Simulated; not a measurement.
# S4Ir2Pt3, r2SCAN: a self-consistent calculation at fixed positions

Program: an electronic-structure code (development build), plane waves with its own PAW datasets. The cell is a known structure type with other elements put in, at an estimated volume. It was generated, and needn't be a real material.

## Input

Lengths are in Å, energies in eV and positions fractional. Keys for the starting density, mixing and convergence are left out.

```yaml
crystal:
  lattice:
    - [2.790374, 0.0, 4.722029]
    - [2.791486, -6.236914, 0.0]
    - [2.792598, 0.0, -4.722029]
  atoms:
    - { symbol: S, position: [0.557, 0.214, 0.22] }
    - { symbol: S, position: [0.229, 0.214, 0.566] }
    - { symbol: S, position: [0.443, 0.786, 0.78] }
    - { symbol: S, position: [0.771, 0.786, 0.434] }
    - { symbol: Ir, position: [0.163, 0.674, 0.163] }
    - { symbol: Ir, position: [0.837, 0.326, 0.837] }
    - { symbol: Pt, position: [0.5, 0.0, 0.5] }
    - { symbol: Pt, position: [0.0, 0.0, 0.5] }
    - { symbol: Pt, position: [0.5, 0.0, 0.0] }
kpoints:
  mp_grid: { grid: [4, 3, 4], shift: [0.5, 0.5, 0.5] }
magnetization:
  spin_polarized: false
scf:
  occupations: { method: methfessel_paxton, width: 0.0153 }
  lower_state_search: "off"
hamiltonian:
  pseudopotentials: { kind: paw }
  xc: r2scan
basis:
  ecutwfc: 500
```

## Result

- Free energy: -65112.3919 eV per cell, -7234.7102 eV per atom (its zero depends on the PAW datasets)
- Energy extrapolated to zero smearing: -65112.3918 eV per cell
- Valence electrons: 112
- k-points at the start of the run: 24
- Spin: not polarised

Electrons near each atom are the smooth valence density's integral over a sphere (radii in Å: S 1.32, Ir 1.40, Pt 1.40). The spheres may overlap, only waves up to 11 Å⁻¹ are summed, and the values aren't ionic charges.

| Atom | Electrons |
|---|---|
| S 1 | 6.51 |
| S 2 | 6.51 |
| S 3 | 6.51 |
| S 4 | 6.51 |
| Ir 5 | 15.41 |
| Ir 6 | 15.41 |
| Pt 7 | 18.40 |
| Pt 8 | 18.28 |
| Pt 9 | 18.46 |

Long-wave Fourier components of the smooth valence density, as its integral over the cell times exp(-iG·r), in electrons:

| h k l | d, Å | Re | Im |
|---|---|---|---|
| 0 1 0 | 6.237 | 37.9 | 0.00 |
| 1 0 -1 | 4.722 | 3.72 | 0.00 |
| 0 0 1 | 4.485 | -6.35 | 0.00 |
| 0 1 1 | 4.485 | -6.34 | 0.00 |
| 1 0 0 | 4.484 | -6.96 | 0.00 |
| 1 1 0 | 4.484 | -6.96 | 0.00 |
| 1 1 -1 | 3.765 | -25.4 | 0.00 |
| 1 -1 -1 | 3.765 | -25.4 | 0.00 |
| 0 1 -1 | 3.145 | -29.8 | 0.00 |
| 0 2 1 | 3.145 | -29.8 | 0.00 |
| 1 2 0 | 3.144 | -29.5 | 0.00 |
| 1 -1 0 | 3.144 | -29.5 | 0.00 |
| 0 2 0 | 3.119 | 12.0 | 0.00 |
| 1 1 1 | 2.792 | 17.6 | 0.00 |

This state isn't known to be the ground state.
